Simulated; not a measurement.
# In2FeSe4, r2SCAN: a self-consistent calculation at fixed positions

Program: an electronic-structure code (development build), plane waves with its own PAW datasets. The cell is a known structure type with other elements put in, at an estimated volume. It was generated, and needn't be a real material.

## Input

Lengths are in Å, energies in eV and positions fractional. Keys for the starting density, mixing and convergence are left out.

```yaml
crystal:
  lattice:
    - [0.0, 5.826257, 0.0]
    - [5.826257, 0.0, 0.0]
    - [2.913128, 2.913128, -5.824353]
  atoms:
    - { symbol: In, position: [0.5, 0.5, 0.0] }
    - { symbol: In, position: [0.75, 0.25, 0.5] }
    - { symbol: Fe, position: [0.0, 0.0, 0.0] }
    - { symbol: Se, position: [0.375, 0.375, 0.75] }
    - { symbol: Se, position: [0.625, 0.125, 0.25] }
    - { symbol: Se, position: [0.875, 0.875, 0.75] }
    - { symbol: Se, position: [0.125, 0.625, 0.25] }
kpoints:
  mp_grid: { grid: [4, 4, 3], shift: [0.0, 0.0, 0.0] }
magnetization:
  spin_polarized: false
scf:
  occupations: { method: cold, width: 0.0136 }
  lower_state_search: "off"
hamiltonian:
  pseudopotentials: { kind: paw }
  xc: r2scan
basis:
  ecutwfc: 500
```

## Result

- Free energy: -37622.9605 eV per cell, -5374.7086 eV per atom (its zero depends on the PAW datasets)
- Energy extrapolated to zero smearing: -37622.9605 eV per cell
- Valence electrons: 106
- k-points at the start of the run: 26
- Spin: not polarised

Electrons near each atom are the smooth valence density's integral over a sphere (radii in Å: In 1.40, Fe 1.40, Se 1.40). The spheres may overlap, only waves up to 11 Å⁻¹ are summed, and the values aren't ionic charges.

| Atom | Electrons |
|---|---|
| In 1 | 11.62 |
| In 2 | 11.62 |
| Fe 3 | 15.30 |
| Se 4 | 15.12 |
| Se 5 | 15.12 |
| Se 6 | 15.11 |
| Se 7 | 15.12 |

Long-wave Fourier components of the smooth valence density, as the integral over the cell of the density times exp(-iG·r), in electrons:

| h k l | d, Å | Re | Im |
|---|---|---|---|
| 0 0 1 | 5.824 | 14.4 | 0.01 |
| 0 1 0 | 5.211 | 3.62 | -10.3 |
| 0 1 1 | 5.211 | 3.63 | 10.4 |
| 1 0 0 | 5.211 | 3.61 | 10.4 |
| 1 0 1 | 5.211 | 3.63 | -10.3 |
| 1 1 1 | 4.120 | 13.0 | 0.03 |
| 1 -1 0 | 4.120 | 13.0 | 0.01 |
| 1 1 0 | 3.363 | 28.5 | 46.8 |
| 1 -1 1 | 3.363 | 28.6 | 46.8 |
| 1 1 2 | 3.363 | 28.6 | -46.8 |
| 1 -1 -1 | 3.363 | 28.6 | -46.8 |
| 1 0 2 | 3.231 | 3.90 | 7.86 |
| 0 1 2 | 3.231 | 3.90 | -7.82 |
| 0 1 -1 | 3.231 | 3.87 | 7.84 |

This state isn't known to be the ground state. Spin polarisation was switched off, and a magnetic state may lie much lower.
